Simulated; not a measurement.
# CoCr, PBE: a self-consistent calculation at fixed positions

Program: an electronic-structure code (development build), plane waves with its own PAW datasets. The cell is a known structure type with other elements put in, at an estimated volume, with no exact symmetry. It was generated, and needn't be a real material.

## Input

Lengths are in Å, energies in eV and positions fractional. Keys for the starting density, mixing and convergence are left out.

```yaml
crystal:
  lattice:
    - [2.49157231, -0.00821293, 0.02928037]
    - [0.02831436, 2.57559282, -0.01376826]
    - [0.17807029, -0.02203333, 3.53893649]
  atoms:
    - { symbol: Co, position: [0.99361334, 0.984123057, 0.997679568], spin: 1.9, spin_axis: [-0.70441, 0.5163, -0.48707] }
    - { symbol: Cr, position: [0.506628338, 0.504748501, 0.487190501], spin: 1.9, spin_axis: [-0.09553, -0.17418, 0.98007] }
kpoints:
  mp_grid: { grid: [7, 7, 5], shift: [0.0, 0.0, 0.5] }
magnetization:
  noncollinear: true
  spin_orbit: false
scf:
  occupations: { method: gaussian, width: 0.152 }
hamiltonian:
  pseudopotentials: { kind: paw }
  xc: pbe
basis:
  ecutwfc: 420
```

## Result

The moments were held by a constraint that the input above leaves out: spin_locking {"lock_directions": true}.

- Free energy: -8503.7399 eV per cell, -4251.8700 eV per atom (its zero depends on the PAW datasets)
- Energy extrapolated to zero smearing: -8503.7334 eV per cell
- Valence electrons: 31
- k-points at the start of the run: 123
- Spin: spinor wavefunctions, with every site's spin moment under 0.01 μB

Electrons near each atom are the smooth valence density's integral over a sphere (radii in Å: Co 1.39, Cr 1.40). The spheres may overlap, only waves up to 11 Å⁻¹ are summed, and the values aren't ionic charges.

| Atom | Electrons |
|---|---|
| Co 1 | 17.15 |
| Cr 2 | 13.87 |

Long-wave Fourier components of the smooth valence density, as its integral over the cell times exp(-iG·r), in electrons:

| h k l | d, Å | Re | Im |
|---|---|---|---|
| 0 0 1 | 3.536 | 3.26 | -0.64 |
| 0 1 0 | 2.575 | 3.14 | 1.41 |
| 1 0 0 | 2.487 | 3.17 | 0.80 |
| 1 0 1 | 2.096 | 16.8 | 0.81 |
| 0 1 -1 | 2.093 | 16.7 | 0.08 |
| 0 1 1 | 2.071 | 16.5 | 1.46 |
| 1 0 -1 | 1.977 | 15.8 | -0.54 |
| 1 1 0 | 1.796 | 14.2 | 0.79 |
| 1 -1 0 | 1.782 | 14.2 | -0.58 |
| 0 0 2 | 1.768 | 14.1 | 1.15 |
| 1 1 1 | 1.626 | 2.64 | 1.15 |
| 1 -1 1 | 1.626 | 2.73 | -0.69 |
| 1 1 -1 | 1.578 | 2.69 | 1.66 |
| 1 -1 -1 | 1.559 | 2.68 | -0.11 |
